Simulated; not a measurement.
# Nb3CsO10Sr2, PBEsol: a self-consistent calculation at fixed positions

Program: an electronic-structure code (development build), plane waves with its own PAW datasets. The cell is strained, with displaced atoms. It was generated, and needn't be a real material.

## Input

Lengths are in Å, energies in eV and positions fractional. Keys for the starting density, mixing and convergence are left out.

```yaml
crystal:
  lattice:
    - [3.85012942, 0.04386508, 0.00365685]
    - [0.04386508, 3.84687723, -0.00268369]
    - [0.01442453, -0.01058587, 15.1586768]
  atoms:
    - { symbol: Nb, position: [0.01035533, 0.99672003, 0.29156773] }
    - { symbol: Nb, position: [0.02971823, 0.01086164, 0.72368626] }
    - { symbol: Cs, position: [0.50844494, 0.509522, 0.50132161] }
    - { symbol: Nb, position: [0.98879245, 0.01251265, 0.99702546] }
    - { symbol: O, position: [0.00035925, 0.99007098, 0.1267391] }
    - { symbol: O, position: [0.99580458, 0.01167518, 0.87410188] }
    - { symbol: O, position: [0.98364137, 0.50037514, 0.99655108] }
    - { symbol: O, position: [0.48023452, 0.00875374, 0.00073838] }
    - { symbol: Sr, position: [0.4884642, 0.49715315, 0.14955076] }
    - { symbol: Sr, position: [0.48677136, 0.49418288, 0.85558322] }
    - { symbol: O, position: [0.00801175, 0.0059235, 0.38999301] }
    - { symbol: O, position: [0.99347068, 0.00375277, 0.61390137] }
    - { symbol: O, position: [0.01745762, 0.51239097, 0.25569086] }
    - { symbol: O, position: [0.49365288, 0.98642193, 0.26282091] }
    - { symbol: O, position: [0.02459348, 0.47214093, 0.73835582] }
    - { symbol: O, position: [0.49083699, 0.99585349, 0.73854591] }
kpoints:
  mp_grid: { grid: [5, 5, 2], shift: [0.5, 0.0, 0.0] }
magnetization:
  spin_polarized: false
scf:
  occupations: { method: fermi_dirac }
  lower_state_search: "off"
hamiltonian:
  pseudopotentials: { kind: paw }
  xc: pbesol
basis:
  ecutwfc: 420
```

## Result

- Free energy: -31681.3518 eV per cell, -1980.0845 eV per atom (its zero depends on the PAW datasets)
- Energy extrapolated to zero smearing: -31681.3518 eV per cell
- Valence electrons: 128
- k-points at the start of the run: 26
- Spin: not polarised

Electrons near each atom are the smooth valence density's integral over a sphere (radii in Å: Nb 1.40, Cs 1.40, O 0.95, Sr 1.40). The spheres may overlap, only waves up to 11 Å⁻¹ are summed, and the values aren't ionic charges.

| Atom | Electrons |
|---|---|
| Nb 1 | 13.63 |
| Nb 2 | 13.33 |
| Cs 3 | 6.69 |
| Nb 4 | 12.75 |
| O 5 | 5.69 |
| O 6 | 5.79 |
| O 7 | 5.84 |
| O 8 | 5.83 |
| Sr 9 | 8.11 |
| Sr 10 | 8.11 |
| O 11 | 6.20 |
| O 12 | 5.85 |
| O 13 | 5.79 |
| O 14 | 5.80 |
| O 15 | 5.87 |
| O 16 | 5.87 |

Long-wave Fourier components of the smooth valence density, as its integral over the cell times exp(-iG·r), in electrons:

| h k l | d, Å | Re | Im |
|---|---|---|---|
| 0 0 1 | 15.159 | 19.9 | 0.54 |
| 0 0 2 | 7.579 | -16.4 | 2.09 |
| 0 0 3 | 5.053 | 15.0 | -0.03 |
| 1 0 0 | 3.849 | 28.9 | -4.12 |
| 0 1 0 | 3.846 | 29.1 | -1.69 |
| 0 0 4 | 3.790 | 23.1 | 0.54 |
| 1 0 1 | 3.733 | 2.53 | 0.78 |
| 0 1 -1 | 3.729 | -1.80 | -1.56 |
| 1 0 -1 | 3.729 | 0.69 | -0.16 |
| 0 1 1 | 3.727 | 3.92 | -0.68 |
| 1 0 2 | 3.435 | -5.41 | 5.72 |
| 0 1 -2 | 3.432 | -6.02 | -1.98 |
| 1 0 -2 | 3.429 | -5.47 | 3.07 |
| 0 1 2 | 3.428 | -5.19 | 1.34 |

This state isn't known to be the ground state.
